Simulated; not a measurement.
# Gd2B4Cr4, PBE +U: a self-consistent calculation at fixed positions

Program: an electronic-structure code (development build), plane waves with its own PAW datasets. The cell is a known structure type with other elements put in, at an estimated volume. It was generated, and needn't be a real material.

## Input

Lengths are in Å, energies in eV and positions fractional. Keys for the starting density, mixing and convergence are left out.

```yaml
crystal:
  lattice:
    - [0.0, 7.27718825, 0.0]
    - [3.63859413, 0.0, 0.0]
    - [1.81929656, 1.81929656, -4.85756894]
  atoms:
    - { symbol: Gd, position: [0.0, 0.0, 0.0], spin: 7.0 }
    - { symbol: Gd, position: [0.5, 0.0, 0.0], spin: 7.0 }
    - { symbol: B, position: [0.1875, 0.375, 0.25] }
    - { symbol: B, position: [0.6875, 0.375, 0.25] }
    - { symbol: B, position: [0.3125, 0.625, 0.75] }
    - { symbol: B, position: [0.8125, 0.625, 0.75] }
    - { symbol: Cr, position: [0.375, 0.25, 0.5], spin: 3.0 }
    - { symbol: Cr, position: [0.875, 0.25, 0.5], spin: 3.0 }
    - { symbol: Cr, position: [0.125, 0.75, 0.5], spin: 3.0 }
    - { symbol: Cr, position: [0.625, 0.75, 0.5], spin: 3.0 }
kpoints:
  mp_grid: { grid: [3, 5, 4], shift: [0.5, 0.5, 0.0] }
magnetization:
  spin_polarized: true
scf:
  occupations: { method: gaussian, width: 0.0308 }
hamiltonian:
  pseudopotentials: { kind: paw }
  xc: pbe
  hubbard:
    projectors: all-electron-ortho-atomic
    sites:
      - { species: Cr, l: d, u_eff: 5.78 }
      - { species: Gd, l: f, u_eff: 4.73 }
basis:
  ecutwfc: 420
```

## Result

- Free energy: -32781.9250 eV per cell, -3278.1925 eV per atom (its zero depends on the PAW datasets)
- Energy extrapolated to zero smearing: -32781.9244 eV per cell
- Valence electrons: 104
- k-points at the start of the run: 31
- Spin: collinear
- Total spin moment of the cell: about 1.1 μB

Electrons near each atom are the smooth valence density's integral over a sphere (radii in Å: Gd 1.40, B 1.15, Cr 1.40). The spheres may overlap, only waves up to 11 Å⁻¹ are summed, and the values aren't ionic charges. The spin moments are the program's own, from other spheres that don't overlap.

| Atom | Electrons | Spin moment, μB |
|---|---|---|
| Gd 1 | 15.86 | 7.13 |
| Gd 2 | 15.86 | 7.13 |
| B 3 | 2.88 | 0.29 |
| B 4 | 2.88 | 0.29 |
| B 5 | 2.88 | 0.29 |
| B 6 | 2.88 | 0.29 |
| Cr 7 | 13.89 | -3.13 |
| Cr 8 | 13.89 | -3.13 |
| Cr 9 | 13.89 | -3.13 |
| Cr 10 | 13.89 | -3.13 |

Long-wave Fourier components of the smooth valence density, as its integral over the cell times exp(-iG·r), in electrons:

| h k l | d, Å | Re | Im |
|---|---|---|---|
| 0 0 1 | 4.858 | -19.0 | 0.00 |
| 2 0 0 | 3.408 | 18.2 | 0.00 |
| 0 1 0 | 3.407 | 18.2 | 0.00 |
| 0 1 1 | 3.407 | 18.2 | 0.00 |
| 2 0 1 | 3.407 | 18.2 | 0.00 |
| 2 1 1 | 2.573 | -11.6 | 0.00 |
| 2 -1 0 | 2.573 | -11.6 | 0.00 |
| 0 0 2 | 2.429 | 44.9 | 0.00 |
| 2 0 -1 | 2.419 | 19.5 | 0.00 |
| 0 1 -1 | 2.419 | 19.5 | 0.00 |
| 0 1 2 | 2.419 | 19.5 | 0.00 |
| 2 0 2 | 2.419 | 19.5 | 0.00 |
| 2 1 0 | 2.274 | 45.7 | 0.00 |
| 2 -1 -1 | 2.274 | 45.8 | 0.00 |

This state isn't known to be the ground state.
